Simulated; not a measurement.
# O5Tl2Al2As2Eu4, r2SCAN: a self-consistent calculation at fixed positions

Program: an electronic-structure code (development build), plane waves with its own PAW datasets. The cell is a stack of two films. It was generated, and needn't be a real material.

## Input

Lengths are in Å, energies in eV and positions fractional. Keys for the starting density, mixing and convergence are left out.

```yaml
crystal:
  lattice:
    - [5.348394, -0.014524, 0.064773]
    - [2.553273, 8.726597, -0.243532]
    - [0.092825, -0.234625, 7.600212]
  atoms:
    - { symbol: O, position: [0.838281, 0.881907, 0.261302] }
    - { symbol: O, position: [0.712105, 0.149615, 0.08679] }
    - { symbol: O, position: [0.705295, 0.653181, 0.084294] }
    - { symbol: O, position: [0.211692, 0.651108, 0.080173] }
    - { symbol: Tl, position: [0.110422, 0.333477, 0.133162] }
    - { symbol: Tl, position: [0.313339, 0.973541, 0.037628] }
    - { symbol: Al, position: [0.944384, 0.695707, 0.21055] }
    - { symbol: Al, position: [0.734398, 0.064497, 0.309108] }
    - { symbol: O, position: [0.084862, 0.471981, 0.877035] }
    - { symbol: As, position: [0.762977, 0.140846, 0.673815] }
    - { symbol: As, position: [0.508787, 0.635135, 0.524929] }
    - { symbol: Eu, position: [0.931334, 0.791485, 0.775178] }
    - { symbol: Eu, position: [0.332522, 0.995515, 0.416062] }
    - { symbol: Eu, position: [0.595086, 0.473116, 0.880322] }
    - { symbol: Eu, position: [0.133023, 0.390222, 0.599473] }
kpoints:
  mp_grid: { grid: [4, 2, 3], shift: [0.5, 0.5, 0.5] }
magnetization:
  spin_polarized: false
scf:
  occupations: { method: fermi_dirac, width: 0.0484 }
  lower_state_search: standard
hamiltonian:
  pseudopotentials: { kind: paw }
  xc: r2scan
basis:
  ecutwfc: 500
```

## Result

- Free energy: -71666.6867 eV per cell, -4777.7791 eV per atom (its zero depends on the PAW datasets)
- Energy extrapolated to zero smearing: -71666.5911 eV per cell
- Valence electrons: 160
- k-points at the start of the run: 12
- Spin: not polarised

Electrons near each atom are the smooth valence density's integral over a sphere (radii in Å: O 0.95, Tl 1.40, Al 1.40, As 1.40, Eu 1.40). The spheres may overlap, only waves up to 11 Å⁻¹ are summed, and the values aren't ionic charges.

| Atom | Electrons |
|---|---|
| O 1 | 5.93 |
| O 2 | 5.52 |
| O 3 | 5.68 |
| O 4 | 5.70 |
| Tl 5 | 11.19 |
| Tl 6 | 11.24 |
| Al 7 | 4.52 |
| Al 8 | 3.53 |
| O 9 | 5.62 |
| As 10 | 13.89 |
| As 11 | 13.88 |
| Eu 12 | 14.57 |
| Eu 13 | 14.85 |
| Eu 14 | 14.59 |
| Eu 15 | 14.77 |

Long-wave Fourier components of the smooth valence density, as its integral over the cell times exp(-iG·r), in electrons:

| h k l | d, Å | Re | Im |
|---|---|---|---|
| 0 1 0 | 8.721 | -5.78 | 3.48 |
| 0 0 1 | 7.587 | 5.44 | 14.9 |
| 0 1 -1 | 5.909 | -11.9 | 21.0 |
| 0 1 1 | 5.556 | -6.62 | -17.2 |
| 1 0 0 | 5.134 | 2.57 | -1.21 |
| 1 1 0 | 5.090 | -5.72 | -4.25 |
| 0 2 0 | 4.360 | 16.1 | -0.11 |
| 1 0 1 | 4.335 | -8.35 | 12.6 |
| 1 1 1 | 4.235 | -14.1 | 20.2 |
| 1 1 -1 | 4.219 | 18.0 | -8.68 |
| 1 0 -1 | 4.174 | 24.2 | -1.28 |
| 1 -1 0 | 3.966 | 1.56 | 9.38 |
| 1 2 0 | 3.905 | 2.56 | 9.77 |
| 0 2 -1 | 3.886 | 2.11 | 8.90 |

This state isn't known to be the ground state.
